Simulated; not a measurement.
# Zn2Tb2, r2SCAN +U: a self-consistent calculation at fixed positions

Program: an electronic-structure code (development build), plane waves with its own PAW datasets. The cell matches entry 1540130 of the Crystallography Open Database, at 0.999 times its volume per atom.

## Input

Lengths are in Å, energies in eV and positions fractional. Keys for the starting density, mixing and convergence are left out.

```yaml
crystal:
  lattice:
    - [3.57490405, 0.0, 3.57490405]
    - [0.0, 3.57490405, 0.0]
    - [3.57490405, 0.0, -3.57490405]
  atoms:
    - { symbol: Zn, position: [0.0, 0.5, 0.5] }
    - { symbol: Zn, position: [0.5, 0.5, 0.0] }
    - { symbol: Tb, position: [0.0, 0.0, 0.0] }
    - { symbol: Tb, position: [0.5, 0.0, 0.5] }
kpoints:
  mp_grid: { grid: [4, 5, 4], shift: [0.0, 0.0, 0.0] }
magnetization:
  spin_polarized: true
scf:
  occupations: { method: fermi_dirac }
hamiltonian:
  pseudopotentials: { kind: paw }
  xc: r2scan
  hubbard:
    projectors: all-electron-ortho-atomic
    sites: [{ species: Tb, l: f, u_eff: 5.94 }]
basis:
  ecutwfc: 500
```

## Result

- Free energy: -26566.4271 eV per cell, -6641.6068 eV per atom (its zero depends on the PAW datasets)
- Energy extrapolated to zero smearing: -26566.3861 eV per cell
- Valence electrons: 62
- k-points at the start of the run: 18
- Spin: collinear
- Total spin moment of the cell: about 13.4 μB

Electrons near each atom are the smooth valence density's integral over a sphere (radii in Å: Zn 1.40, Tb 1.40). The spheres may overlap, only waves up to 11 Å⁻¹ are summed, and the values aren't ionic charges. The spin moments are the program's own, from other spheres that don't overlap.

| Atom | Electrons | Spin moment, μB |
|---|---|---|
| Zn 1 | 11.25 | 0.03 |
| Zn 2 | 11.25 | 0.03 |
| Tb 3 | 16.76 | 6.33 |
| Tb 4 | 16.76 | 6.33 |

Long-wave Fourier components of the smooth valence density, as its integral over the cell times exp(-iG·r), in electrons:

| h k l | d, Å | Re | Im |
|---|---|---|---|
| 0 1 0 | 3.575 | 7.33 | 0.00 |
| 1 0 1 | 3.575 | 7.35 | 0.00 |
| 1 0 -1 | 3.575 | 7.35 | 0.00 |
| 0 0 2 | 2.528 | 34.9 | 0.00 |
| 1 1 1 | 2.528 | 34.9 | 0.00 |
| 1 1 -1 | 2.528 | 34.9 | 0.00 |
| 1 -1 1 | 2.528 | 34.9 | 0.00 |
| 1 -1 -1 | 2.528 | 34.9 | 0.00 |
| 2 0 0 | 2.528 | 34.9 | 0.00 |
| 0 1 2 | 2.064 | 2.98 | 0.00 |
| 0 1 -2 | 2.064 | 2.98 | 0.00 |
| 2 1 0 | 2.064 | 2.98 | 0.00 |
| 2 -1 0 | 2.064 | 2.98 | 0.00 |
| 0 2 0 | 1.788 | 24.4 | 0.00 |

This state isn't known to be the ground state. An open f shell has many self-consistent states, and a run often ends in a higher one.
